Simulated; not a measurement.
# Dy2P2O8, PBE: a self-consistent calculation at fixed positions

Program: an electronic-structure code (development build), plane waves with its own PAW datasets. The cell is strained, with displaced atoms. It was generated, and needn't be a real material.

## Input

Lengths are in Å, energies in eV and positions fractional. Keys for the starting density, mixing and convergence are left out.

```yaml
crystal:
  lattice:
    - [-3.450042, 3.558215, 3.112032]
    - [3.512804, -3.444005, 3.053199]
    - [3.522575, 3.516538, -2.981428]
  atoms:
    - { symbol: Dy, position: [0.847929, 0.089417, 0.741673] }
    - { symbol: Dy, position: [0.123516, 0.852205, 0.252101] }
    - { symbol: P, position: [0.676024, 0.420526, 0.275367] }
    - { symbol: P, position: [0.39601, 0.649736, 0.753714] }
    - { symbol: O, position: [0.254744, 0.21207, 0.02878] }
    - { symbol: O, position: [0.240835, 0.672559, 0.924673] }
    - { symbol: O, position: [0.673647, 0.236721, 0.449283] }
    - { symbol: O, position: [0.190213, 0.269155, 0.561249] }
    - { symbol: O, position: [0.685564, 0.773721, 0.944811] }
    - { symbol: O, position: [0.767956, 0.711098, 0.433977] }
    - { symbol: O, position: [0.375425, 0.778465, 0.59185] }
    - { symbol: O, position: [0.770801, 0.383274, 0.081918] }
kpoints:
  mp_grid: { grid: [4, 4, 4], shift: [0.5, 0.0, 0.5] }
magnetization:
  spin_polarized: false
scf:
  occupations: { method: fermi_dirac }
  lower_state_search: "off"
hamiltonian:
  pseudopotentials: { kind: paw }
  xc: pbe
basis:
  ecutwfc: 420
```

## Result

- Free energy: -27262.1629 eV per cell, -2271.8469 eV per atom (its zero depends on the PAW datasets)
- Energy extrapolated to zero smearing: -27261.3461 eV per cell
- Valence electrons: 98
- k-points at the start of the run: 32
- Spin: not polarised

Electrons near each atom are the smooth valence density's integral over a sphere (radii in Å: Dy 1.40, P 1.39, O 0.95). The spheres may overlap, only waves up to 11 Å⁻¹ are summed, and the values aren't ionic charges.

| Atom | Electrons |
|---|---|
| Dy 1 | 17.96 |
| Dy 2 | 17.79 |
| P 3 | 9.32 |
| P 4 | 10.42 |
| O 5 | 5.55 |
| O 6 | 5.90 |
| O 7 | 5.77 |
| O 8 | 5.66 |
| O 9 | 5.98 |
| O 10 | 6.02 |
| O 11 | 6.15 |
| O 12 | 6.08 |

Long-wave Fourier components of the smooth valence density, as its integral over the cell times exp(-iG·r), in electrons:

| h k l | d, Å | Re | Im |
|---|---|---|---|
| 0 0 1 | 5.037 | -1.11 | 1.89 |
| 1 -1 0 | 4.937 | -0.20 | 2.06 |
| 1 0 0 | 4.732 | 11.9 | 3.41 |
| 0 1 0 | 4.681 | 13.7 | 6.22 |
| 1 0 -1 | 4.590 | 11.0 | 1.44 |
| 0 1 -1 | 4.563 | -13.7 | -3.69 |
| 1 -1 1 | 3.535 | -38.3 | 0.88 |
| 1 -1 -1 | 3.517 | 39.8 | -3.08 |
| 1 1 -1 | 3.081 | 1.75 | -0.45 |
| 1 0 1 | 2.878 | -7.13 | -6.24 |
| 0 1 1 | 2.862 | 5.59 | 6.55 |
| 2 -1 0 | 2.820 | -4.94 | -2.61 |
| 1 -2 0 | 2.788 | -3.79 | 7.87 |
| 2 -1 -1 | 2.785 | 5.01 | -0.59 |

This state isn't known to be the ground state.
